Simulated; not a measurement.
# Mg3Au3Gd3, PBE: a self-consistent calculation at fixed positions

Program: an electronic-structure code (development build), plane waves with its own PAW datasets. The cell is strained, with displaced atoms. It was generated, and needn't be a real material.

## Input

Lengths are in Å, energies in eV and positions fractional. Keys for the starting density, mixing and convergence are left out.

```yaml
crystal:
  lattice:
    - [3.482998, 6.335881, 0.115248]
    - [-3.853113, 6.549567, 0.068266]
    - [0.025638, 0.057818, 4.109741]
  atoms:
    - { symbol: Mg, position: [0.738151, 0.256651, 0.461832] }
    - { symbol: Mg, position: [0.241335, 0.037031, 0.488559] }
    - { symbol: Mg, position: [0.024583, 0.748552, 0.546543] }
    - { symbol: Au, position: [0.02911, 0.988151, 0.954933] }
    - { symbol: Au, position: [0.330668, 0.327753, 0.512695] }
    - { symbol: Au, position: [0.67063, 0.680848, 0.474395] }
    - { symbol: Gd, position: [0.427199, 0.562439, 0.979848] }
    - { symbol: Gd, position: [0.592352, 0.017724, 0.974901] }
    - { symbol: Gd, position: [0.049768, 0.380388, 0.982885] }
kpoints:
  mp_grid: { grid: [3, 3, 5], shift: [0.0, 0.0, 0.5] }
magnetization:
  spin_polarized: false
scf:
  occupations: { method: fermi_dirac }
  lower_state_search: "off"
hamiltonian:
  pseudopotentials: { kind: paw }
  xc: pbe
basis:
  ecutwfc: 420
```

## Result

- Free energy: -73199.7023 eV per cell, -8133.3003 eV per atom (its zero depends on the PAW datasets)
- Energy extrapolated to zero smearing: -73198.4458 eV per cell
- Valence electrons: 141
- k-points at the start of the run: 23
- Spin: not polarised

Electrons near each atom are the smooth valence density's integral over a sphere (radii in Å: Mg 1.40, Au 1.40, Gd 1.40). The spheres may overlap, only waves up to 11 Å⁻¹ are summed, and the values aren't ionic charges.

| Atom | Electrons |
|---|---|
| Mg 1 | 9.10 |
| Mg 2 | 9.26 |
| Mg 3 | 9.15 |
| Au 4 | 18.01 |
| Au 5 | 18.17 |
| Au 6 | 17.88 |
| Gd 7 | 15.92 |
| Gd 8 | 15.94 |
| Gd 9 | 16.01 |

Long-wave Fourier components of the smooth valence density, as its integral over the cell times exp(-iG·r), in electrons:

| h k l | d, Å | Re | Im |
|---|---|---|---|
| 0 1 0 | 6.532 | -0.16 | -6.89 |
| 1 1 0 | 6.433 | -4.32 | 3.45 |
| 1 0 0 | 6.213 | -3.06 | -7.54 |
| 0 0 1 | 4.108 | 0.48 | 7.90 |
| 1 2 0 | 3.798 | 14.6 | 8.60 |
| 1 -1 0 | 3.663 | 24.9 | 6.59 |
| 2 1 0 | 3.611 | 14.6 | -7.98 |
| 1 1 1 | 3.509 | 6.98 | 3.27 |
| 0 1 1 | 3.481 | 8.46 | 0.87 |
| 0 1 -1 | 3.474 | 10.5 | -5.43 |
| 1 0 1 | 3.468 | 14.0 | 1.37 |
| 1 1 -1 | 3.418 | 17.8 | -0.53 |
| 1 0 -1 | 3.387 | 3.69 | -7.94 |
| 0 2 0 | 3.266 | 8.87 | 0.66 |

This state isn't known to be the ground state.
